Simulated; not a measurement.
# Li2K2Se2, HSE06: a self-consistent calculation at fixed positions

Program: an electronic-structure code (development build), plane waves with its own PAW datasets. The cell matches entry 7222979 of the Crystallography Open Database, at 1.038 times its volume per atom.

## Input

Lengths are in Å, energies in eV and positions fractional. Keys for the starting density, mixing and convergence are left out.

```yaml
crystal:
  lattice:
    - [4.574211, 0.0, 0.0]
    - [0.0, 4.574211, 0.0]
    - [0.0, 0.0, 7.332712]
  atoms:
    - { symbol: Li, position: [0.75, 0.25, 0.0] }
    - { symbol: Li, position: [0.25, 0.75, 0.0] }
    - { symbol: K, position: [0.25, 0.25, 0.6453] }
    - { symbol: K, position: [0.75, 0.75, 0.3547] }
    - { symbol: Se, position: [0.25, 0.25, 0.1996] }
    - { symbol: Se, position: [0.75, 0.75, 0.8004] }
kpoints:
  mp_grid: { grid: [2, 2, 2], shift: [0, 0, 0] }
magnetization:
  spin_polarized: false
scf:
  occupations: { method: fermi_dirac }
hamiltonian:
  pseudopotentials: { kind: paw }
  xc: hse06
basis:
  ecutwfc: 420
```

## Result

The hybrid ran on the mesh above. Its free energy and density were then corrected to a 4×4×3 mesh, by adding the change that a PBE run showed between the two meshes.

- Free energy: -14435.7031 eV per cell, -2405.9505 eV per atom (its zero depends on the PAW datasets)
- Valence electrons: 56
- k-points at the start of the run: 6
- Spin: not polarised

Electrons near each atom are the smooth valence density's integral over a sphere (radii in Å: Li 1.40, K 1.40, Se 1.40). The spheres may overlap, only waves up to 11 Å⁻¹ are summed, and the values aren't ionic charges.

| Atom | Electrons |
|---|---|
| Li 1 | 2.62 |
| Li 2 | 2.62 |
| K 3 | 7.84 |
| K 4 | 7.84 |
| Se 5 | 15.05 |
| Se 6 | 15.05 |

Long-wave Fourier components of the smooth valence density, as the integral over the cell of the density times exp(-iG·r), in electrons:

| h k l | d, Å | Re | Im |
|---|---|---|---|
| 0 0 1 | 7.333 | 5.06 | 0.00 |
| 0 1 1 | 3.881 | -14.5 | 0.00 |
| 0 1 -1 | 3.881 | 14.5 | 0.00 |
| 1 0 1 | 3.881 | -14.5 | 0.00 |
| 1 0 -1 | 3.881 | 14.5 | 0.00 |
| 0 0 2 | 3.666 | -18.9 | 0.00 |
| 1 1 0 | 3.235 | -30.0 | 0.00 |
| 1 -1 0 | 3.235 | 30.0 | 0.00 |
| 1 1 1 | 2.959 | 3.07 | 0.00 |
| 1 1 -1 | 2.959 | 3.07 | 0.00 |
| 1 -1 1 | 2.959 | -3.07 | 0.00 |
| 1 -1 -1 | 2.959 | -3.07 | 0.00 |
| 0 1 2 | 2.861 | -21.8 | 0.00 |
| 0 1 -2 | 2.861 | 21.8 | 0.00 |

This state isn't known to be the ground state.
